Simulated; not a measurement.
# Ho2Al2Ti2, r2SCAN +U with spin-orbit coupling: a self-consistent calculation at fixed positions

Program: an electronic-structure code (development build), plane waves with its own PAW datasets. The cell is a known structure type with other elements put in, at an estimated volume. It was generated, and needn't be a real material.

## Input

Lengths are in Å, energies in eV and positions fractional. Keys for the starting density, mixing and convergence are left out.

```yaml
crystal:
  lattice:
    - [3.881683, 0.0, 0.0]
    - [0.0, 3.881683, 0.0]
    - [0.0, 0.0, 7.315967]
  atoms:
    - { symbol: Ho, position: [0.25, 0.25, 0.6553] }
    - { symbol: Ho, position: [0.75, 0.75, 0.3447] }
    - { symbol: Al, position: [0.25, 0.25, 0.2493] }
    - { symbol: Al, position: [0.75, 0.75, 0.7507] }
    - { symbol: Ti, position: [0.75, 0.25, 0.0] }
    - { symbol: Ti, position: [0.25, 0.75, 0.0] }
kpoints:
  mp_grid: { grid: [5, 5, 3], shift: [0.0, 0.0, 0.5] }
magnetization:
  noncollinear: true
  spin_orbit: true
scf:
  occupations: { method: fermi_dirac }
hamiltonian:
  pseudopotentials: { kind: paw_fr }
  xc: r2scan
  hubbard:
    projectors: all-electron-ortho-atomic
    sites: [{ species: Ti, l: d, u: 4.03, j: 0.71 }]
basis:
  ecutwfc: 500
```

## Result

- Free energy: -28694.8947 eV per cell, -4782.4825 eV per atom (its zero depends on the PAW datasets)
- Energy extrapolated to zero smearing: -28694.4805 eV per cell
- Valence electrons: 72
- k-points at the start of the run: 38 (the crystal's symmetry wasn't imposed)
- Spin: spinor wavefunctions, with every site's spin moment under 0.01 μB

Electrons near each atom are the smooth valence density's integral over a sphere (radii in Å: Ho 1.40, Al 1.40, Ti 1.40). The spheres may overlap, only waves up to 11 Å⁻¹ are summed, and the values aren't ionic charges.

| Atom | Electrons |
|---|---|
| Ho 1 | 19.09 |
| Ho 2 | 19.09 |
| Al 3 | 2.57 |
| Al 4 | 2.57 |
| Ti 5 | 11.04 |
| Ti 6 | 11.04 |

Eigenvalues of the Hubbard occupation matrices (spin and orbital together):

- Ti 5 3d: 0.17 0.17 0.25 0.25 0.30 0.30 0.34 0.34 0.35 0.35
- Ti 6 3d: 0.17 0.17 0.25 0.25 0.30 0.30 0.34 0.34 0.35 0.35

Long-wave Fourier components of the smooth valence density, as its integral over the cell times exp(-iG·r), in electrons:

| h k l | d, Å | Re | Im |
|---|---|---|---|
| 0 0 1 | 7.316 | 0.29 | 0.00 |
| 0 0 2 | 3.658 | 3.03 | 0.00 |
| 0 1 1 | 3.429 | 22.6 | 0.00 |
| 0 1 -1 | 3.429 | -22.6 | 0.00 |
| 1 0 1 | 3.429 | 22.6 | 0.00 |
| 1 0 -1 | 3.429 | -22.6 | 0.00 |
| 1 1 0 | 2.745 | -12.7 | 0.00 |
| 1 -1 0 | 2.745 | 12.7 | 0.00 |
| 0 1 2 | 2.662 | -22.9 | 0.00 |
| 0 1 -2 | 2.662 | 22.9 | 0.00 |
| 1 0 2 | 2.662 | -22.9 | 0.00 |
| 1 0 -2 | 2.662 | 22.9 | 0.00 |
| 1 1 1 | 2.570 | 26.0 | 0.00 |
| 1 1 -1 | 2.570 | 26.0 | 0.00 |

A later search on this cell and these settings reached a lower state, so the state above isn't the ground state. An open f shell has many self-consistent states, and a run often ends in a higher one.
